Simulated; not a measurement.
# Cs2Zn2F8, a composed functional: a self-consistent calculation at fixed positions

Program: an electronic-structure code (development build), plane waves with its own PAW datasets. The cell is disordered. It was generated, and needn't be a real material.

## Input

Lengths are in Å, energies in eV and positions fractional. Keys for the starting density, mixing and convergence are left out.

```yaml
crystal:
  lattice:
    - [5.376532, 0.847438, -0.112469]
    - [-0.407809, 6.859158, 0.294111]
    - [-0.028284, 0.561397, 5.53164]
  atoms:
    - { symbol: Cs, position: [0.760591, 0.993795, 0.350261] }
    - { symbol: Cs, position: [0.083479, 0.606306, 0.916471] }
    - { symbol: Zn, position: [0.44299, 0.600074, 0.401377] }
    - { symbol: Zn, position: [0.128787, 0.158541, 0.743862] }
    - { symbol: F, position: [0.458898, 0.273726, 0.00239] }
    - { symbol: F, position: [0.294812, 0.248924, 0.312567] }
    - { symbol: F, position: [0.754115, 0.260718, 0.895622] }
    - { symbol: F, position: [0.706139, 0.442165, 0.654685] }
    - { symbol: F, position: [0.140599, 0.424206, 0.462557] }
    - { symbol: F, position: [0.70416, 0.421582, 0.21027] }
    - { symbol: F, position: [0.513552, 0.826717, 0.963314] }
    - { symbol: F, position: [0.455732, 0.28931, 0.625452] }
kpoints:
  mp_grid: { grid: [4, 3, 3], shift: [0.0, 0.0, 0.0] }
magnetization:
  spin_polarized: false
scf:
  occupations: { method: tetrahedron }
  lower_state_search: "off"
hamiltonian:
  pseudopotentials: { kind: paw }
  xc: { exchange: { b88: 0.16, rpw86: 0.84 }, correlation: pbe }
basis:
  ecutwfc: 420
```

## Result

- Free energy: -24633.1679 eV per cell, -2052.7640 eV per atom (its zero depends on the PAW datasets)
- Valence electrons: 98
- k-points at the start of the run: 19
- Spin: not polarised

Electrons near each atom are the smooth valence density's integral over a sphere (radii in Å: Cs 1.40, Zn 1.40, F 0.96). The spheres may overlap, only waves up to 11 Å⁻¹ are summed, and the values aren't ionic charges.

| Atom | Electrons |
|---|---|
| Cs 1 | 6.66 |
| Cs 2 | 6.68 |
| Zn 3 | 10.92 |
| Zn 4 | 10.80 |
| F 5 | 6.54 |
| F 6 | 6.56 |
| F 7 | 6.60 |
| F 8 | 6.62 |
| F 9 | 6.66 |
| F 10 | 6.63 |
| F 11 | 6.59 |
| F 12 | 6.65 |

Long-wave Fourier components of the smooth valence density, as its integral over the cell times exp(-iG·r), in electrons:

| h k l | d, Å | Re | Im |
|---|---|---|---|
| 0 1 0 | 6.773 | -19.6 | -27.3 |
| 0 0 1 | 5.501 | -4.38 | 3.90 |
| 1 0 0 | 5.418 | -17.2 | -3.00 |
| 0 1 1 | 4.610 | 18.9 | 7.71 |
| 1 1 0 | 4.449 | 3.51 | -1.08 |
| 1 -1 0 | 4.042 | 10.1 | 0.43 |
| 0 1 -1 | 3.996 | 0.99 | -2.66 |
| 1 0 -1 | 3.907 | -1.71 | -0.80 |
| 1 0 1 | 3.814 | 1.23 | 16.8 |
| 1 1 1 | 3.595 | 6.94 | -1.92 |
| 1 -1 -1 | 3.433 | -22.5 | -6.00 |
| 0 2 0 | 3.387 | -10.6 | 3.24 |
| 1 1 -1 | 3.338 | -8.31 | -1.88 |
| 1 -1 1 | 3.106 | -7.65 | -9.73 |

This state isn't known to be the ground state.
